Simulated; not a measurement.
# SbPd3, RPBE with spin-orbit coupling: a self-consistent calculation at fixed positions

Program: an electronic-structure code (development build), plane waves with its own PAW datasets. The cell is a known structure type with other elements put in, at an estimated volume. It was generated, and needn't be a real material.

## Input

Lengths are in Å, energies in eV and positions fractional. Keys for the starting density, mixing and convergence are left out.

```yaml
crystal:
  lattice:
    - [2.8278995, 0.0, 0.0]
    - [0.0, 4.94172997, 0.0]
    - [0.0, 0.0, 4.55868691]
  atoms:
    - { symbol: Sb, position: [0.0, 0.0, 0.0] }
    - { symbol: Pd, position: [0.5, 0.5, 0.0], spin: 1, spin_axis: [0.0, 0.0, 1.0] }
    - { symbol: Pd, position: [0.0, 0.65, 0.5], spin: 1, spin_axis: [0.0, 0.0, 1.0] }
    - { symbol: Pd, position: [0.5, 0.17, 0.5], spin: 1, spin_axis: [0.0, 0.0, 1.0] }
kpoints:
  mp_grid: { grid: [6, 4, 4], shift: [0.5, 0.0, 0.0] }
magnetization:
  noncollinear: true
  spin_orbit: true
scf:
  occupations: { method: fermi_dirac }
hamiltonian:
  pseudopotentials: { kind: paw_fr }
  xc: rpbe
basis:
  ecutwfc: 420
```

## Result

- Free energy: -27444.1487 eV per cell, -6861.0372 eV per atom (its zero depends on the PAW datasets)
- Energy extrapolated to zero smearing: -27444.1131 eV per cell
- Valence electrons: 69
- k-points at the start of the run: 54
- Spin: spinor wavefunctions, with every site's spin moment under 0.01 μB

Electrons near each atom are the smooth valence density's integral over a sphere (radii in Å: Sb 1.40, Pd 1.40). The spheres may overlap, only waves up to 11 Å⁻¹ are summed, and the values aren't ionic charges.

| Atom | Electrons |
|---|---|
| Sb 1 | 13.25 |
| Pd 2 | 17.43 |
| Pd 3 | 17.35 |
| Pd 4 | 17.42 |

Long-wave Fourier components of the smooth valence density, as its integral over the cell times exp(-iG·r), in electrons:

| h k l | d, Å | Re | Im |
|---|---|---|---|
| 0 1 0 | 4.942 | -4.89 | -1.01 |
| 0 0 1 | 4.559 | -3.28 | 0.00 |
| 0 1 1 | 3.351 | -1.69 | 0.84 |
| 0 1 -1 | 3.351 | -1.69 | 0.84 |
| 1 0 0 | 2.828 | -2.72 | 0.00 |
| 0 2 0 | 2.471 | 8.89 | -17.4 |
| 1 1 0 | 2.454 | 6.66 | 16.3 |
| 1 -1 0 | 2.454 | 6.66 | -16.3 |
| 1 0 1 | 2.403 | -2.25 | 0.00 |
| 1 0 -1 | 2.403 | -2.25 | 0.00 |
| 0 0 2 | 2.279 | 33.3 | 0.00 |
| 0 2 1 | 2.172 | 21.8 | 15.0 |
| 0 2 -1 | 2.172 | 21.8 | 15.0 |
| 1 1 1 | 2.161 | 23.5 | -13.9 |

This state isn't known to be the ground state.
